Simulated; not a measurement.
# SnPNCH8, PBE: a self-consistent calculation at fixed positions

Program: an electronic-structure code (development build), plane waves with its own PAW datasets. The system is an isolated atom, molecule or cluster in a periodic box.

## Input

Lengths are in Å, energies in eV and positions fractional. Keys for the starting density, mixing and convergence are left out.

```yaml
crystal:
  lattice:
    - [11.698305, 0.0, 0.0]
    - [0.0, 14.570333, 0.0]
    - [0.0, 0.0, 11.649792]
  atoms:
    - { symbol: Sn, position: [0.541414196, 0.533100131, 0.546145019] }
    - { symbol: P, position: [0.472656292, 0.66546805, 0.434646917] }
    - { symbol: "N", position: [0.610251618, 0.433246906, 0.441189143] }
    - { symbol: C, position: [0.563699593, 0.347820549, 0.48385136] }
    - { symbol: H, position: [0.639577599, 0.573915799, 0.638076716] }
    - { symbol: H, position: [0.427435448, 0.49321636, 0.626605518] }
    - { symbol: H, position: [0.360422401, 0.628282076, 0.399779444] }
    - { symbol: H, position: [0.42448747, 0.710622187, 0.52077139] }
    - { symbol: H, position: [0.56979085, 0.442930422, 0.361923284] }
    - { symbol: H, position: [0.608990667, 0.289377813, 0.420791621] }
    - { symbol: H, position: [0.469166549, 0.33809339, 0.466486822] }
    - { symbol: H, position: [0.603692334, 0.32830344, 0.569388647] }
kpoints:
  mp_grid: { grid: [1, 1, 1], shift: [0.0, 0.0, 0.0] }
magnetization:
  spin_polarized: false
scf:
  occupations: { method: fixed }
  lower_state_search: "off"
hamiltonian:
  pseudopotentials: { kind: paw }
  xc: pbe
basis:
  ecutwfc: 420
```

## Result

- Free energy: -7540.6515 eV per cell, -628.3876 eV per atom (its zero depends on the PAW datasets)
- Valence electrons: 36
- k-points at the start of the run: 1
- Spin: not polarised

Electrons near each atom are the smooth valence density's integral over a sphere (radii in Å: Sn 1.40, P 1.39, N 1.02, C 1.06, H 0.66). The spheres may overlap, only waves up to 11 Å⁻¹ are summed, and the values aren't ionic charges.

| Atom | Electrons |
|---|---|
| Sn 1 | 12.62 |
| P 2 | 4.94 |
| N 3 | 5.27 |
| C 4 | 4.51 |
| H 5 | 0.67 |
| H 6 | 0.65 |
| H 7 | 0.69 |
| H 8 | 0.81 |
| H 9 | 0.92 |
| H 10 | 0.73 |
| H 11 | 0.83 |
| H 12 | 0.82 |

Long-wave Fourier components of the smooth valence density, as its integral over the cell times exp(-iG·r), in electrons:

| h k l | d, Å | Re | Im |
|---|---|---|---|
| 0 1 0 | 14.570 | -27.4 | 0.85 |
| 1 0 0 | 11.698 | -31.1 | 7.88 |
| 0 0 1 | 11.650 | -31.8 | -0.22 |
| 1 1 0 | 9.122 | 27.7 | -8.05 |
| 1 -1 0 | 9.122 | 19.6 | -5.74 |
| 0 1 1 | 9.099 | 23.5 | -1.62 |
| 0 1 -1 | 9.099 | 24.9 | 0.89 |
| 1 0 1 | 8.255 | 27.4 | -7.20 |
| 1 0 -1 | 8.255 | 27.8 | -6.98 |
| 0 2 0 | 7.285 | 10.9 | -1.22 |
| 1 1 1 | 7.182 | -24.1 | 6.65 |
| 1 1 -1 | 7.182 | -25.4 | 7.21 |
| 1 -1 1 | 7.182 | -17.6 | 8.54 |
| 1 -1 -1 | 7.182 | -17.0 | 2.44 |

This state isn't known to be the ground state.
